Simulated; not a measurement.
# Ga2Ti2Co4, r2SCAN +U: a self-consistent calculation at fixed positions

Program: an electronic-structure code (development build), plane waves with its own PAW datasets. The cell is a slab in vacuum. It was generated, and needn't be a real material.

## Input

Lengths are in Å, energies in eV and positions fractional. Keys for the starting density, mixing and convergence are left out.

```yaml
crystal:
  lattice:
    - [4.154519, 0.0, 0.0]
    - [1.871865, -3.590443, 0.0]
    - [0.0, 0.0, 19.19238]
  atoms:
    - { symbol: Ga, position: [0.039681, 0.029612, 0.023024] }
    - { symbol: Ga, position: [0.388054, 0.377569, 0.20811] }
    - { symbol: Ti, position: [0.705789, 0.71693, 0.111635], spin: 1.0 }
    - { symbol: Ti, position: [0.024234, 0.061878, 0.297546], spin: 1.0 }
    - { symbol: Co, position: [0.356459, 0.375131, 0.063604], spin: 3.0 }
    - { symbol: Co, position: [0.753188, 0.6747, 0.246513], spin: 3.0 }
    - { symbol: Co, position: [0.081242, 0.023644, 0.155992], spin: 3.0 }
    - { symbol: Co, position: [0.429323, 0.326711, 0.343197], spin: 3.0 }
kpoints:
  mp_grid: { grid: [5, 5, 1], shift: [0.5, 0.0, 0.0] }
magnetization:
  spin_polarized: true
scf:
  occupations: { method: fermi_dirac, width: 0.0176 }
hamiltonian:
  pseudopotentials: { kind: paw }
  xc: r2scan
  hubbard:
    projectors: all-electron-ortho-atomic
    sites: [{ species: Ti, l: d, u_eff: 3.16 }]
basis:
  ecutwfc: 500
```

## Result

- Free energy: -33107.7932 eV per cell, -4138.4742 eV per atom (its zero depends on the PAW datasets)
- Energy extrapolated to zero smearing: -33107.7922 eV per cell
- Valence electrons: 118
- k-points at the start of the run: 13
- Spin: collinear
- Total spin moment of the cell: about 1.7 μB

Electrons near each atom are the smooth valence density's integral over a sphere (radii in Å: Ga 1.40, Ti 1.40, Co 1.39). The spheres may overlap, only waves up to 11 Å⁻¹ are summed, and the values aren't ionic charges. The spin moments are the program's own, from other spheres that don't overlap.

| Atom | Electrons | Spin moment, μB |
|---|---|---|
| Ga 1 | 12.08 | -0.08 |
| Ga 2 | 12.43 | -0.01 |
| Ti 3 | 11.00 | -1.09 |
| Ti 4 | 10.93 | -1.25 |
| Co 5 | 16.66 | 1.42 |
| Co 6 | 16.81 | 1.34 |
| Co 7 | 16.81 | 1.30 |
| Co 8 | 16.33 | 1.74 |

Long-wave Fourier components of the smooth valence density, as its integral over the cell times exp(-iG·r), in electrons:

| h k l | d, Å | Re | Im |
|---|---|---|---|
| 0 0 1 | 19.192 | 37.6 | -84.6 |
| 0 0 2 | 9.596 | -23.9 | -27.2 |
| 0 0 3 | 6.397 | 9.85 | -4.06 |
| 0 0 4 | 4.798 | 2.71 | -22.3 |
| 0 0 5 | 3.838 | -3.82 | -6.24 |
| 1 0 0 | 3.684 | -0.58 | -11.7 |
| 1 0 1 | 3.618 | 5.51 | -4.96 |
| 1 0 -1 | 3.618 | 12.5 | -10.8 |
| 0 1 0 | 3.590 | -0.20 | -15.3 |
| 0 1 1 | 3.529 | -1.85 | 3.65 |
| 0 1 -1 | 3.529 | 14.2 | -3.01 |
| 1 1 0 | 3.506 | 6.99 | 10.3 |
| 1 1 1 | 3.449 | 11.5 | -3.66 |
| 1 1 -1 | 3.449 | -0.58 | -2.21 |

This state isn't known to be the ground state.
